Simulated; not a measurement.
# Y2Cd2Br4, PBE: a self-consistent calculation at fixed positions

Program: an electronic-structure code (development build), plane waves with its own PAW datasets. The cell is a known structure type with other elements put in, then strained and with its atoms displaced. It was generated, and needn't be a real material.

## Input

Lengths are in Å, energies in eV and positions fractional. Keys for the starting density, mixing and convergence are left out.

```yaml
crystal:
  lattice:
    - [4.153792, 0.070135, 0.067349]
    - [-2.016158, 3.586072, 0.012674]
    - [0.238223, 0.189301, 14.998006]
  atoms:
    - { symbol: "Y", position: [0.964094, 0.048922, 0.980423] }
    - { symbol: "Y", position: [0.021042, 0.026078, 0.48708] }
    - { symbol: Cd, position: [0.380988, 0.661749, 0.264949] }
    - { symbol: Cd, position: [0.705833, 0.340817, 0.732175] }
    - { symbol: Br, position: [0.331685, 0.702169, 0.083972] }
    - { symbol: Br, position: [0.633352, 0.276524, 0.579522] }
    - { symbol: Br, position: [0.351156, 0.653809, 0.439287] }
    - { symbol: Br, position: [0.665875, 0.352999, 0.921256] }
kpoints:
  mp_grid: { grid: [5, 5, 2], shift: [0.0, 0.5, 0.5] }
magnetization:
  spin_polarized: false
scf:
  occupations: { method: fermi_dirac }
  lower_state_search: "off"
hamiltonian:
  pseudopotentials: { kind: paw }
  xc: pbe
basis:
  ecutwfc: 420
```

## Result

- Free energy: -35339.4964 eV per cell, -4417.4370 eV per atom (its zero depends on the PAW datasets)
- Energy extrapolated to zero smearing: -35339.3877 eV per cell
- Valence electrons: 90
- k-points at the start of the run: 25
- Spin: not polarised

Electrons near each atom are the smooth valence density's integral over a sphere (radii in Å: Y 1.40, Cd 1.40, Br 1.40). The spheres may overlap, only waves up to 11 Å⁻¹ are summed, and the values aren't ionic charges.

| Atom | Electrons |
|---|---|
| Y 1 | 9.24 |
| Y 2 | 9.38 |
| Cd 3 | 18.69 |
| Cd 4 | 18.82 |
| Br 5 | 6.21 |
| Br 6 | 6.44 |
| Br 7 | 6.56 |
| Br 8 | 6.47 |

Long-wave Fourier components of the smooth valence density, as its integral over the cell times exp(-iG·r), in electrons:

| h k l | d, Å | Re | Im |
|---|---|---|---|
| 0 0 1 | 14.989 | -4.50 | 0.92 |
| 0 0 2 | 7.494 | -4.09 | 2.08 |
| 0 0 3 | 4.996 | 7.96 | 1.60 |
| 0 0 4 | 3.747 | 35.5 | 6.72 |
| 1 0 0 | 3.653 | -11.2 | 4.57 |
| 0 1 0 | 3.619 | -9.78 | -2.91 |
| 1 0 1 | 3.582 | -27.9 | 8.77 |
| 1 -1 0 | 3.550 | -8.48 | 6.75 |
| 0 1 1 | 3.538 | 32.0 | 0.26 |
| 1 0 -1 | 3.517 | 32.1 | -4.74 |
| 0 1 -1 | 3.498 | -29.9 | 0.19 |
| 1 -1 1 | 3.466 | 30.4 | -5.33 |
| 1 -1 -1 | 3.443 | -30.1 | 8.15 |
| 1 0 2 | 3.337 | 24.7 | -1.97 |

This state isn't known to be the ground state.
